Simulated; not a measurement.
# BeSr4Cr2, PBE: a self-consistent calculation at fixed positions

Program: an electronic-structure code (development build), plane waves with its own PAW datasets. The cell is a known structure type with other elements put in, at an estimated volume. It was generated, and needn't be a real material.

## Input

Lengths are in Å, energies in eV and positions fractional. Keys for the starting density, mixing and convergence are left out.

```yaml
crystal:
  lattice:
    - [2.624928, 4.546509, 0.0]
    - [-2.624928, 4.546509, 0.0]
    - [0.0, -3.031003, 7.947747]
  atoms:
    - { symbol: Be, position: [0.0, 0.0, 0.0] }
    - { symbol: Sr, position: [0.37615, 0.37615, 0.12845] }
    - { symbol: Sr, position: [0.62385, 0.62385, 0.87155] }
    - { symbol: Cr, position: [0.07985, 0.07985, 0.23955] }
    - { symbol: Cr, position: [0.92015, 0.92015, 0.76045] }
    - { symbol: Sr, position: [0.20833, 0.20833, 0.62499] }
    - { symbol: Sr, position: [0.79167, 0.79167, 0.37501] }
kpoints:
  mp_grid: { grid: [4, 4, 3], shift: [0.5, 0.5, 0.0] }
magnetization:
  spin_polarized: false
scf:
  occupations: { method: fermi_dirac }
  lower_state_search: "off"
hamiltonian:
  pseudopotentials: { kind: paw }
  xc: pbe
basis:
  ecutwfc: 420
```

## Result

- Free energy: -21016.2726 eV per cell, -3002.3247 eV per atom (its zero depends on the PAW datasets)
- Energy extrapolated to zero smearing: -21015.9586 eV per cell
- Valence electrons: 70
- k-points at the start of the run: 16
- Spin: not polarised

Electrons near each atom are the smooth valence density's integral over a sphere (radii in Å: Be 1.31, Sr 1.40, Cr 1.40). The spheres may overlap, only waves up to 11 Å⁻¹ are summed, and the values aren't ionic charges.

| Atom | Electrons |
|---|---|
| Be 1 | 2.77 |
| Sr 2 | 8.12 |
| Sr 3 | 8.12 |
| Cr 4 | 13.33 |
| Cr 5 | 13.33 |
| Sr 6 | 8.14 |
| Sr 7 | 8.14 |

Long-wave Fourier components of the smooth valence density, as its integral over the cell times exp(-iG·r), in electrons:

| h k l | d, Å | Re | Im |
|---|---|---|---|
| 0 0 1 | 7.948 | 3.22 | 0.00 |
| 0 1 0 | 4.466 | 15.4 | 0.00 |
| 1 0 0 | 4.466 | 15.4 | 0.00 |
| 1 1 -1 | 4.466 | 15.4 | 0.00 |
| 0 1 -1 | 4.248 | 2.53 | 0.00 |
| 1 0 -1 | 4.248 | 2.53 | 0.00 |
| 1 1 0 | 4.248 | 2.54 | 0.00 |
| 0 0 2 | 3.974 | -21.1 | 0.00 |
| 1 1 -2 | 3.615 | -13.4 | 0.00 |
| 0 1 1 | 3.615 | -13.4 | 0.00 |
| 1 0 1 | 3.615 | -13.4 | 0.00 |
| 0 1 -2 | 3.291 | 2.12 | 0.00 |
| 1 0 -2 | 3.291 | 2.12 | 0.00 |
| 1 1 1 | 3.291 | 2.13 | 0.00 |

This state isn't known to be the ground state.
